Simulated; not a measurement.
# Cu6S4K2, PBE: a self-consistent calculation at fixed positions

Program: an electronic-structure code (development build), plane waves with its own PAW datasets. The cell is strained, with displaced atoms. It was generated, and needn't be a real material.

## Input

Lengths are in Å, energies in eV and positions fractional. Keys for the starting density, mixing and convergence are left out.

```yaml
crystal:
  lattice:
    - [-0.007993, 3.996335, 0.012994]
    - [7.442435, -2.013129, 0.072228]
    - [3.20553, -0.031317, -7.544233]
  atoms:
    - { symbol: Cu, position: [0.082924, 0.133095, 0.597639] }
    - { symbol: Cu, position: [0.942082, 0.886137, 0.4] }
    - { symbol: S, position: [0.198036, 0.385526, 0.306857] }
    - { symbol: S, position: [0.805528, 0.604744, 0.693397] }
    - { symbol: Cu, position: [0.701992, 0.38698, 0.58067] }
    - { symbol: Cu, position: [0.313263, 0.578154, 0.446927] }
    - { symbol: K, position: [0.175082, 0.272419, 0.962199] }
    - { symbol: K, position: [0.904099, 0.710728, 0.046424] }
    - { symbol: Cu, position: [0.615865, 0.211711, 0.350729] }
    - { symbol: Cu, position: [0.417917, 0.805892, 0.63217] }
    - { symbol: S, position: [0.499371, 0.037364, 0.745442] }
    - { symbol: S, position: [0.466921, 0.938295, 0.258043] }
kpoints:
  mp_grid: { grid: [5, 3, 3], shift: [0.0, 0.0, 0.0] }
magnetization:
  spin_polarized: false
scf:
  occupations: { method: fermi_dirac }
  lower_state_search: "off"
hamiltonian:
  pseudopotentials: { kind: paw }
  xc: pbe
basis:
  ecutwfc: 420
```

## Result

- Free energy: -46440.0293 eV per cell, -3870.0024 eV per atom (its zero depends on the PAW datasets)
- Energy extrapolated to zero smearing: -46440.0240 eV per cell
- Valence electrons: 156
- k-points at the start of the run: 23
- Spin: not polarised

Electrons near each atom are the smooth valence density's integral over a sphere (radii in Å: Cu 1.40, S 1.32, K 1.40). The spheres may overlap, only waves up to 11 Å⁻¹ are summed, and the values aren't ionic charges.

| Atom | Electrons |
|---|---|
| Cu 1 | 18.69 |
| Cu 2 | 18.66 |
| S 3 | 5.50 |
| S 4 | 5.45 |
| Cu 5 | 18.76 |
| Cu 6 | 18.67 |
| K 7 | 7.83 |
| K 8 | 7.86 |
| Cu 9 | 18.63 |
| Cu 10 | 18.63 |
| S 11 | 5.49 |
| S 12 | 5.42 |

Long-wave Fourier components of the smooth valence density, as the integral over the cell of the density times exp(-iG·r), in electrons:

| h k l | d, Å | Re | Im |
|---|---|---|---|
| 0 0 1 | 7.578 | -74.1 | 1.00 |
| 0 1 0 | 6.877 | 5.48 | -5.00 |
| 0 1 1 | 6.465 | -3.52 | 1.27 |
| 0 1 -1 | 4.336 | 1.20 | 3.12 |
| 0 1 2 | 4.031 | -12.5 | 3.94 |
| 1 -1 0 | 3.839 | -0.59 | -0.57 |
| 1 0 0 | 3.836 | -5.08 | -1.78 |
| 0 0 2 | 3.789 | 22.4 | -4.58 |
| 0 2 1 | 3.708 | -3.40 | -5.19 |
| 1 -1 -1 | 3.591 | 7.81 | -4.64 |
| 1 0 1 | 3.570 | 14.8 | -2.81 |
| 0 2 0 | 3.438 | -17.7 | 4.99 |
| 1 0 -1 | 3.292 | 3.44 | 2.07 |
| 1 -1 1 | 3.279 | 0.22 | -5.73 |

This state isn't known to be the ground state.
